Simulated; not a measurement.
# Ag5Te4Rb2, a composed functional: a self-consistent calculation at fixed positions

Program: an electronic-structure code (development build), plane waves with its own PAW datasets. The cell is a crystal's, with a point defect. It was generated, and needn't be a real material.

## Input

Lengths are in Å, energies in eV and positions fractional. Keys for the starting density, mixing and convergence are left out.

```yaml
crystal:
  lattice:
    - [-0.01605, 4.499565, 0.025713]
    - [8.588478, -2.280279, 0.058571]
    - [3.439549, -0.059439, -8.363316]
  atoms:
    - { symbol: Ag, position: [0.680491, 0.40772, 0.553734] }
    - { symbol: Ag, position: [0.304702, 0.607247, 0.473642] }
    - { symbol: Te, position: [0.513086, 0.074175, 0.759211] }
    - { symbol: Te, position: [0.48709, 0.943695, 0.23933] }
    - { symbol: Te, position: [0.213981, 0.392883, 0.283428] }
    - { symbol: Te, position: [0.764955, 0.592797, 0.696603] }
    - { symbol: Ag, position: [0.092309, 0.147884, 0.59558] }
    - { symbol: Ag, position: [0.895061, 0.89101, 0.400702] }
    - { symbol: Rb, position: [0.109876, 0.267472, 0.981123] }
    - { symbol: Rb, position: [0.833249, 0.741365, 0.037084] }
    - { symbol: Ag, position: [0.455658, 0.825008, 0.616897] }
kpoints:
  mp_grid: { grid: [4, 3, 2], shift: [0.0, 0.5, 0.5] }
magnetization:
  spin_polarized: false
scf:
  occupations: { method: gaussian, width: 0.0744 }
  lower_state_search: "off"
hamiltonian:
  pseudopotentials: { kind: paw }
  xc: { exchange: r2scan, correlation: pbe }
basis:
  ecutwfc: 500
```

## Result

- Free energy: -72553.7191 eV per cell, -6595.7926 eV per atom (its zero depends on the PAW datasets)
- Energy extrapolated to zero smearing: -72553.7141 eV per cell
- Valence electrons: 177
- k-points at the start of the run: 12
- Spin: not polarised

Electrons near each atom are the smooth valence density's integral over a sphere (radii in Å: Ag 1.40, Te 1.40, Rb 1.40). The spheres may overlap, only waves up to 11 Å⁻¹ are summed, and the values aren't ionic charges.

| Atom | Electrons |
|---|---|
| Ag 1 | 18.24 |
| Ag 2 | 18.11 |
| Te 3 | 14.26 |
| Te 4 | 14.29 |
| Te 5 | 14.08 |
| Te 6 | 14.30 |
| Ag 7 | 18.14 |
| Ag 8 | 18.25 |
| Rb 9 | 7.48 |
| Rb 10 | 7.47 |
| Ag 11 | 18.11 |

Long-wave Fourier components of the smooth valence density, as its integral over the cell times exp(-iG·r), in electrons:

| h k l | d, Å | Re | Im |
|---|---|---|---|
| 0 0 1 | 8.391 | -67.7 | 13.1 |
| 0 1 0 | 7.963 | 5.63 | 11.6 |
| 0 1 1 | 7.289 | 15.3 | -11.8 |
| 0 1 -1 | 4.931 | 1.64 | -10.5 |
| 0 1 2 | 4.460 | -23.1 | 7.22 |
| 1 -1 0 | 4.332 | 8.28 | 16.2 |
| 1 0 0 | 4.327 | -14.4 | -2.17 |
| 0 2 1 | 4.265 | 26.9 | -14.1 |
| 0 0 2 | 4.196 | 4.76 | -23.4 |
| 1 -1 -1 | 4.039 | -29.1 | -1.70 |
| 1 0 1 | 3.996 | -10.1 | -9.08 |
| 0 2 0 | 3.981 | 11.2 | 10.9 |
| 1 0 -1 | 3.712 | 21.6 | 14.9 |
| 1 -1 1 | 3.685 | 15.8 | -16.1 |

This state isn't known to be the ground state.
